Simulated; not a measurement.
# S2Sn, r2SCAN: a self-consistent calculation at fixed positions

Program: an electronic-structure code (development build), plane waves with its own PAW datasets. The cell is a crystal's, with a point defect. It was generated, and needn't be a real material.

## Input

Lengths are in Å, energies in eV and positions fractional. Keys for the starting density, mixing and convergence are left out.

```yaml
crystal:
  lattice:
    - [3.659602, 0.000783, -0.001981]
    - [-1.829123, 3.117115, 0.003808]
    - [-1.834183, 1.046345, 8.447776]
  atoms:
    - { symbol: S, position: [0.268272, 0.730394, 0.79326] }
    - { symbol: S, position: [0.729217, 0.248979, 0.211007] }
    - { symbol: Sn, position: [0.953598, 0.967215, 0.997673] }
kpoints:
  mp_grid: { grid: [6, 6, 2], shift: [0.5, 0.0, 0.5] }
magnetization:
  spin_polarized: false
scf:
  occupations: { method: fermi_dirac }
  lower_state_search: "off"
hamiltonian:
  pseudopotentials: { kind: paw }
  xc: r2scan
basis:
  ecutwfc: 500
```

## Result

- Free energy: -7850.8240 eV per cell, -2616.9413 eV per atom (its zero depends on the PAW datasets)
- Energy extrapolated to zero smearing: -7850.8222 eV per cell
- Valence electrons: 26
- k-points at the start of the run: 36
- Spin: not polarised

Electrons near each atom are the smooth valence density's integral over a sphere (radii in Å: S 1.32, Sn 1.40). The spheres may overlap, only waves up to 11 Å⁻¹ are summed, and the values aren't ionic charges.

| Atom | Electrons |
|---|---|
| S 1 | 5.15 |
| S 2 | 5.11 |
| Sn 3 | 12.00 |

Long-wave Fourier components of the smooth valence density, as its integral over the cell times exp(-iG·r), in electrons:

| h k l | d, Å | Re | Im |
|---|---|---|---|
| 0 0 1 | 8.446 | 15.5 | 0.14 |
| 0 0 2 | 4.223 | 3.29 | 0.47 |
| 1 0 0 | 3.132 | 7.30 | 2.36 |
| 1 -1 -1 | 3.132 | 7.89 | 0.61 |
| 0 1 0 | 3.094 | 7.75 | 1.67 |
| 1 0 -1 | 3.063 | 2.59 | 2.15 |
| 1 -1 0 | 3.061 | 2.93 | 1.01 |
| 0 1 1 | 3.029 | 2.81 | 1.53 |
| 1 -1 -2 | 2.826 | 12.0 | 0.30 |
| 1 0 1 | 2.825 | 11.6 | 2.27 |
| 0 0 3 | 2.815 | 4.17 | 0.47 |
| 0 1 -1 | 2.795 | 11.7 | 1.77 |
| 1 0 -2 | 2.679 | 5.34 | 1.86 |
| 1 -1 1 | 2.676 | 5.38 | 0.86 |

This state isn't known to be the ground state.
